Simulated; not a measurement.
# P2F6, BLYP: a self-consistent calculation at fixed positions

Program: an electronic-structure code (development build), plane waves with its own PAW datasets. The cell is a known structure type with other elements put in, at an estimated volume. It was generated, and needn't be a real material.

## Input

Lengths are in Å, energies in eV and positions fractional. Keys for the starting density, mixing and convergence are left out.

```yaml
crystal:
  lattice:
    - [2.304127, 3.472482, 0.0]
    - [2.304127, -3.472482, 0.0]
    - [0.0, 0.0, -6.758772]
  atoms:
    - { symbol: P, position: [0.2138, 0.7862, 0.75] }
    - { symbol: P, position: [0.7862, 0.2138, 0.25] }
    - { symbol: F, position: [0.6004, 0.7056, 0.75] }
    - { symbol: F, position: [0.7056, 0.6004, 0.25] }
    - { symbol: F, position: [0.0338, 0.4458, 0.9315] }
    - { symbol: F, position: [0.0338, 0.4458, 0.5685] }
    - { symbol: F, position: [0.4458, 0.0338, 0.0685] }
    - { symbol: F, position: [0.4458, 0.0338, 0.4315] }
kpoints:
  mp_grid: { grid: [5, 5, 3], shift: [0.0, 0.0, 0.5] }
magnetization:
  spin_polarized: false
scf:
  occupations: { method: fermi_dirac }
  lower_state_search: "off"
hamiltonian:
  pseudopotentials: { kind: paw }
  xc: blyp
basis:
  ecutwfc: 420
```

## Result

- Free energy: -6383.7793 eV per cell, -797.9724 eV per atom (its zero depends on the PAW datasets)
- Energy extrapolated to zero smearing: -6383.7793 eV per cell
- Valence electrons: 52
- k-points at the start of the run: 18
- Spin: not polarised

Electrons near each atom are the smooth valence density's integral over a sphere (radii in Å: P 1.39, F 0.96). The spheres may overlap, only waves up to 11 Å⁻¹ are summed, and the values aren't ionic charges.

| Atom | Electrons |
|---|---|
| P 1 | 5.06 |
| P 2 | 5.06 |
| F 3 | 6.71 |
| F 4 | 6.71 |
| F 5 | 6.70 |
| F 6 | 6.70 |
| F 7 | 6.70 |
| F 8 | 6.70 |

Long-wave Fourier components of the smooth valence density, as the integral over the cell of the density times exp(-iG·r), in electrons:

| h k l | d, Å | Re | Im |
|---|---|---|---|
| 0 1 0 | 3.840 | -5.02 | 2.68 |
| 1 0 0 | 3.840 | -5.02 | 2.68 |
| 1 -1 0 | 3.473 | -13.9 | 0.00 |
| 0 0 2 | 3.379 | -0.24 | 0.00 |
| 0 1 1 | 3.339 | -5.00 | -6.02 |
| 0 1 -1 | 3.339 | 5.00 | 6.02 |
| 1 0 1 | 3.339 | 5.00 | 6.02 |
| 1 0 -1 | 3.339 | -5.00 | -6.02 |
| 1 -1 1 | 3.089 | -10.1 | 0.00 |
| 1 -1 -1 | 3.089 | 10.1 | 0.00 |
| 0 1 2 | 2.537 | 4.87 | -11.0 |
| 0 1 -2 | 2.537 | 4.87 | -11.0 |
| 1 0 2 | 2.537 | 4.87 | -11.0 |
| 1 0 -2 | 2.537 | 4.87 | -11.0 |

This state isn't known to be the ground state.
